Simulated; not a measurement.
# CuSb, a composed functional: a self-consistent calculation at fixed positions

Program: an electronic-structure code (development build), plane waves with its own PAW datasets. The cell is a known structure type with other elements put in, at an estimated volume. It was generated, and needn't be a real material.

## Input

Lengths are in Å, energies in eV and positions fractional. Keys for the starting density, mixing and convergence are left out.

```yaml
crystal:
  lattice:
    - [0.0, 2.922975, 2.922975]
    - [2.922975, 0.0, 2.922975]
    - [2.922975, 2.922975, 0.0]
  atoms:
    - { symbol: Cu, position: [0.0, 0.0, 0.0] }
    - { symbol: Sb, position: [0.25, 0.25, 0.25] }
kpoints:
  mp_grid: { grid: [5, 5, 5], shift: [0.0, 0.0, 0.0] }
magnetization:
  spin_polarized: false
scf:
  occupations: { method: fermi_dirac }
  lower_state_search: "off"
hamiltonian:
  pseudopotentials: { kind: paw }
  xc:
    exchange: { pbe: { weight: 1.0, kappa: 0.867, mu: 0.1264 } }
    correlation: pbesol
basis:
  ecutwfc: 420
```

## Result

- Free energy: -13000.8811 eV per cell, -6500.4405 eV per atom (its zero depends on the PAW datasets)
- Energy extrapolated to zero smearing: -13000.8591 eV per cell
- Valence electrons: 34
- k-points at the start of the run: 10
- Spin: not polarised

Electrons near each atom are the smooth valence density's integral over a sphere (radii in Å: Cu 1.40, Sb 1.40). The spheres may overlap, only waves up to 11 Å⁻¹ are summed, and the values aren't ionic charges.

| Atom | Electrons |
|---|---|
| Cu 1 | 18.66 |
| Sb 2 | 13.22 |

Long-wave Fourier components of the smooth valence density, as its integral over the cell times exp(-iG·r), in electrons:

| h k l | d, Å | Re | Im |
|---|---|---|---|
| 0 0 1 | 3.375 | 15.2 | -9.64 |
| 0 1 0 | 3.375 | 15.2 | -9.64 |
| 1 0 0 | 3.375 | 15.2 | -9.64 |
| 1 1 1 | 3.375 | 15.2 | 9.64 |
| 0 1 1 | 2.923 | 5.69 | 0.00 |
| 1 0 1 | 2.923 | 5.69 | 0.00 |
| 1 1 0 | 2.923 | 5.69 | 0.00 |
| 0 1 -1 | 2.067 | 17.7 | 0.00 |
| 1 0 -1 | 2.067 | 17.7 | 0.00 |
| 1 1 2 | 2.067 | 17.7 | 0.00 |
| 1 2 1 | 2.067 | 17.7 | 0.00 |
| 1 -1 0 | 2.067 | 17.7 | 0.00 |
| 2 1 1 | 2.067 | 17.7 | 0.00 |
| 0 1 2 | 1.763 | 10.1 | 4.96 |

This state isn't known to be the ground state.
